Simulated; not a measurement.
# O4C4H2Li2, PBE: a self-consistent calculation at fixed positions

Program: an electronic-structure code (development build), plane waves with its own PAW datasets. The cell is strained, with displaced atoms. It was generated, and needn't be a real material.

## Input

Lengths are in Å, energies in eV and positions fractional. Keys for the starting density, mixing and convergence are left out.

```yaml
crystal:
  lattice:
    - [3.478122, -0.008774, -0.055413]
    - [0.995196, 4.757899, -0.127624]
    - [0.334027, 1.46103, 6.931689]
  atoms:
    - { symbol: O, position: [0.878374, 0.810672, 0.722683] }
    - { symbol: O, position: [0.096482, 0.198658, 0.286077] }
    - { symbol: O, position: [0.591891, 0.25211, 0.644229] }
    - { symbol: O, position: [0.387546, 0.739508, 0.345966] }
    - { symbol: C, position: [0.819697, 0.048365, 0.750345] }
    - { symbol: C, position: [0.191767, 0.92781, 0.25617] }
    - { symbol: C, position: [0.925047, 0.089459, 0.933198] }
    - { symbol: C, position: [0.083235, 0.898495, 0.064674] }
    - { symbol: H, position: [0.831157, 0.316881, 0.95565] }
    - { symbol: H, position: [0.155936, 0.6776, 0.053626] }
    - { symbol: Li, position: [0.448762, 0.688925, 0.618227] }
    - { symbol: Li, position: [0.58614, 0.330335, 0.371724] }
kpoints:
  mp_grid: { grid: [5, 4, 3], shift: [0.5, 0.0, 0.0] }
magnetization:
  spin_polarized: false
scf:
  occupations: { method: fermi_dirac }
  lower_state_search: "off"
hamiltonian:
  pseudopotentials: { kind: paw }
  xc: pbe
basis:
  ecutwfc: 420
```

## Result

- Free energy: -3715.4338 eV per cell, -309.6195 eV per atom (its zero depends on the PAW datasets)
- Energy extrapolated to zero smearing: -3715.4338 eV per cell
- Valence electrons: 48
- k-points at the start of the run: 31
- Spin: not polarised

Electrons near each atom are the smooth valence density's integral over a sphere (radii in Å: O 0.95, C 1.06, H 0.66, Li 1.40). The spheres may overlap, only waves up to 11 Å⁻¹ are summed, and the values aren't ionic charges.

| Atom | Electrons |
|---|---|
| O 1 | 6.13 |
| O 2 | 5.88 |
| O 3 | 5.98 |
| O 4 | 6.23 |
| C 5 | 6.09 |
| C 6 | 6.06 |
| C 7 | 4.96 |
| C 8 | 4.96 |
| H 9 | 0.83 |
| H 10 | 0.90 |
| Li 11 | 3.40 |
| Li 12 | 3.68 |

Long-wave Fourier components of the smooth valence density, as its integral over the cell times exp(-iG·r), in electrons:

| h k l | d, Å | Re | Im |
|---|---|---|---|
| 0 0 1 | 6.968 | -4.58 | -0.26 |
| 0 1 0 | 4.681 | 11.4 | 0.43 |
| 0 1 1 | 4.264 | 4.65 | 1.55 |
| 0 1 -1 | 3.593 | 4.69 | -0.35 |
| 0 0 2 | 3.484 | -11.7 | 0.47 |
| 1 0 0 | 3.406 | 3.50 | 0.33 |
| 0 1 2 | 3.078 | -3.60 | -0.67 |
| 1 0 -1 | 3.069 | 24.2 | 0.40 |
| 1 1 0 | 3.062 | 14.2 | 0.12 |
| 1 0 1 | 3.052 | -4.12 | -0.52 |
| 1 1 1 | 2.928 | -14.3 | -1.15 |
| 1 1 -1 | 2.693 | 13.6 | 1.76 |
| 0 1 -2 | 2.578 | -4.30 | -0.47 |
| 1 -1 0 | 2.524 | 3.11 | 0.41 |

This state isn't known to be the ground state.
